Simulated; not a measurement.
# B2YRu3, PBE: a self-consistent calculation at fixed positions

Program: an electronic-structure code (development build), plane waves with its own PAW datasets. The cell is a known structure type with other elements put in, then strained and with its atoms displaced. It was generated, and needn't be a real material.

## Input

Lengths are in Å, energies in eV and positions fractional. Keys for the starting density, mixing and convergence are left out.

```yaml
crystal:
  lattice:
    - [2.893408, 4.803364, -0.016307]
    - [2.779985, -4.737806, -0.025112]
    - [0.045093, -0.002655, -3.179223]
  atoms:
    - { symbol: B, position: [0.347299, 0.714431, 0.962102] }
    - { symbol: B, position: [0.657031, 0.304972, 0.014084] }
    - { symbol: "Y", position: [0.974603, 0.012783, 0.056306] }
    - { symbol: Ru, position: [0.527319, 0.006657, 0.475795] }
    - { symbol: Ru, position: [0.984949, 0.474488, 0.564133] }
    - { symbol: Ru, position: [0.467963, 0.459542, 0.507354] }
kpoints:
  mp_grid: { grid: [4, 4, 6], shift: [0.0, 0.5, 0.5] }
magnetization:
  spin_polarized: false
scf:
  occupations: { method: fermi_dirac }
  lower_state_search: "off"
hamiltonian:
  pseudopotentials: { kind: paw }
  xc: pbe
basis:
  ecutwfc: 420
```

## Result

- Free energy: -21798.0400 eV per cell, -3633.0067 eV per atom (its zero depends on the PAW datasets)
- Energy extrapolated to zero smearing: -21797.9605 eV per cell
- Valence electrons: 65
- k-points at the start of the run: 48
- Spin: not polarised

Electrons near each atom are the smooth valence density's integral over a sphere (radii in Å: B 1.15, Y 1.40, Ru 1.40). The spheres may overlap, only waves up to 11 Å⁻¹ are summed, and the values aren't ionic charges.

| Atom | Electrons |
|---|---|
| B 1 | 2.86 |
| B 2 | 3.08 |
| Y 3 | 8.95 |
| Ru 4 | 15.61 |
| Ru 5 | 15.27 |
| Ru 6 | 15.19 |

Long-wave Fourier components of the smooth valence density, as the integral over the cell of the density times exp(-iG·r), in electrons:

| h k l | d, Å | Re | Im |
|---|---|---|---|
| 1 0 0 | 4.926 | -7.32 | 2.19 |
| 0 1 0 | 4.825 | -5.80 | -6.50 |
| 1 -1 0 | 4.770 | -7.98 | 3.60 |
| 0 0 1 | 3.179 | -21.3 | 1.21 |
| 1 1 0 | 2.836 | -2.50 | 3.80 |
| 2 -1 0 | 2.802 | -2.67 | -2.29 |
| 1 -2 0 | 2.746 | -2.21 | 3.22 |
| 1 0 1 | 2.693 | 12.6 | 2.90 |
| 0 1 1 | 2.679 | 11.3 | -3.23 |
| 1 0 -1 | 2.650 | 11.2 | -2.37 |
| 1 -1 -1 | 2.648 | 10.3 | 3.02 |
| 1 -1 1 | 2.643 | 10.4 | -3.57 |
| 0 1 -1 | 2.631 | 10.9 | 9.93 |
| 2 0 0 | 2.463 | 25.2 | 3.17 |

This state isn't known to be the ground state.
